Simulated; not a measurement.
# Hg2I6Pt, B3LYP: a self-consistent calculation at fixed positions

Program: an electronic-structure code (development build), plane waves with its own PAW datasets. The cell is a known structure type with other elements put in, at an estimated volume. It was generated, and needn't be a real material.

## Input

Lengths are in Å, energies in eV and positions fractional. Keys for the starting density, mixing and convergence are left out.

```yaml
crystal:
  lattice:
    - [0.0, 5.419686, 5.419686]
    - [5.419686, 0.0, 5.419686]
    - [5.419686, 5.419686, 0.0]
  atoms:
    - { symbol: Hg, position: [0.25, 0.25, 0.25] }
    - { symbol: Hg, position: [0.75, 0.75, 0.75] }
    - { symbol: I, position: [0.2392, 0.2392, 0.7608] }
    - { symbol: I, position: [0.7608, 0.7608, 0.2392] }
    - { symbol: I, position: [0.7608, 0.2392, 0.2392] }
    - { symbol: I, position: [0.2392, 0.7608, 0.7608] }
    - { symbol: I, position: [0.2392, 0.7608, 0.2392] }
    - { symbol: I, position: [0.7608, 0.2392, 0.7608] }
    - { symbol: Pt, position: [0.0, 0.0, 0.0] }
kpoints:
  mp_grid: { grid: [2, 2, 2], shift: [0, 0, 0] }
magnetization:
  spin_polarized: false
scf:
  occupations: { method: fermi_dirac, width: 0.0134 }
hamiltonian:
  pseudopotentials: { kind: paw }
  xc: b3lyp
basis:
  ecutwfc: 420
```

## Result

The hybrid ran on the mesh above. Its free energy and density were then corrected to a 3×3×3 mesh, by adding the change that a BLYP run showed between the two meshes.

- Free energy: -85362.6601 eV per cell, -9484.7400 eV per atom (its zero depends on the PAW datasets)
- Valence electrons: 160
- k-points at the start of the run: 3
- Spin: not polarised

Electrons near each atom are the smooth valence density's integral over a sphere (radii in Å: Hg 1.40, I 1.40, Pt 1.40). The spheres may overlap, only waves up to 11 Å⁻¹ are summed, and the values aren't ionic charges.

| Atom | Electrons |
|---|---|
| Hg 1 | 18.42 |
| Hg 2 | 18.42 |
| I 3 | 15.09 |
| I 4 | 15.09 |
| I 5 | 15.09 |
| I 6 | 15.09 |
| I 7 | 15.09 |
| I 8 | 15.09 |
| Pt 9 | 17.21 |

Long-wave Fourier components of the smooth valence density, as its integral over the cell times exp(-iG·r), in electrons:

| h k l | d, Å | Re | Im |
|---|---|---|---|
| 0 1 0 | 6.258 | 21.8 | 0.00 |
| 1 0 0 | 6.258 | 21.8 | 0.00 |
| 1 1 1 | 6.258 | 21.8 | 0.00 |
| 0 0 1 | 6.258 | 21.8 | 0.00 |
| 0 1 1 | 5.420 | 9.38 | 0.00 |
| 1 0 1 | 5.420 | 9.38 | 0.00 |
| 1 1 0 | 5.420 | 9.38 | 0.00 |
| 0 1 -1 | 3.832 | 18.6 | 0.00 |
| 1 0 -1 | 3.832 | 18.6 | 0.00 |
| 1 1 2 | 3.832 | 18.6 | 0.00 |
| 1 2 1 | 3.832 | 18.6 | 0.00 |
| 1 -1 0 | 3.832 | 18.6 | 0.00 |
| 2 1 1 | 3.832 | 18.6 | 0.00 |
| 0 2 1 | 3.268 | 10.2 | 0.00 |

This state isn't known to be the ground state.
